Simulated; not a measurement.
# Sb2Na2Ti2O, r2SCAN: a self-consistent calculation at fixed positions

Program: an electronic-structure code (development build), plane waves with its own PAW datasets. The cell is strained, with displaced atoms. It was generated, and needn't be a real material.

## Input

Lengths are in Å, energies in eV and positions fractional. Keys for the starting density, mixing and convergence are left out.

```yaml
crystal:
  lattice:
    - [0.033059, 4.206942, -0.064114]
    - [4.246325, 0.033059, -0.050546]
    - [2.240465, 2.247824, -8.377251]
  atoms:
    - { symbol: Sb, position: [0.109305, 0.123007, 0.770877] }
    - { symbol: Sb, position: [0.888266, 0.881296, 0.250387] }
    - { symbol: Na, position: [0.30507, 0.295324, 0.379221] }
    - { symbol: Na, position: [0.692853, 0.647426, 0.641765] }
    - { symbol: Ti, position: [0.469344, 0.986113, 0.992579] }
    - { symbol: Ti, position: [0.943785, 0.494213, 0.024786] }
    - { symbol: O, position: [0.496903, 0.489412, 0.002718] }
kpoints:
  mp_grid: { grid: [5, 5, 2], shift: [0.0, 0.5, 0.0] }
magnetization:
  spin_polarized: false
scf:
  occupations: { method: fermi_dirac }
  lower_state_search: "off"
hamiltonian:
  pseudopotentials: { kind: paw }
  xc: r2scan
basis:
  ecutwfc: 500
```

## Result

- Free energy: -21558.5279 eV per cell, -3079.7897 eV per atom (its zero depends on the PAW datasets)
- Energy extrapolated to zero smearing: -21558.4643 eV per cell
- Valence electrons: 78
- k-points at the start of the run: 26
- Spin: not polarised

Electrons near each atom are the smooth valence density's integral over a sphere (radii in Å: Sb 1.40, Na 1.40, Ti 1.40, O 0.95). The spheres may overlap, only waves up to 11 Å⁻¹ are summed, and the values aren't ionic charges.

| Atom | Electrons |
|---|---|
| Sb 1 | 13.30 |
| Sb 2 | 13.28 |
| Na 3 | 8.26 |
| Na 4 | 8.26 |
| Ti 5 | 10.92 |
| Ti 6 | 11.00 |
| O 7 | 5.73 |

Long-wave Fourier components of the smooth valence density, as its integral over the cell times exp(-iG·r), in electrons:

| h k l | d, Å | Re | Im |
|---|---|---|---|
| 0 0 1 | 8.315 | 18.1 | -0.66 |
| 0 0 2 | 4.158 | -0.69 | 1.04 |
| 0 1 1 | 4.137 | 6.03 | 0.11 |
| 1 0 1 | 4.106 | 3.55 | -0.89 |
| 0 1 0 | 4.090 | 4.45 | -1.28 |
| 1 0 0 | 4.048 | 6.41 | 1.37 |
| 0 1 2 | 3.409 | -4.01 | 5.92 |
| 1 0 2 | 3.400 | -4.42 | -1.85 |
| 0 1 -1 | 3.333 | -4.05 | 1.02 |
| 1 0 -1 | 3.302 | -4.19 | 2.58 |
| 1 1 1 | 3.010 | 21.6 | -3.44 |
| 1 -1 0 | 2.965 | 21.1 | -5.13 |
| 1 1 2 | 2.866 | -17.7 | -3.40 |
| 1 -1 1 | 2.797 | -16.7 | -0.62 |

This state isn't known to be the ground state.
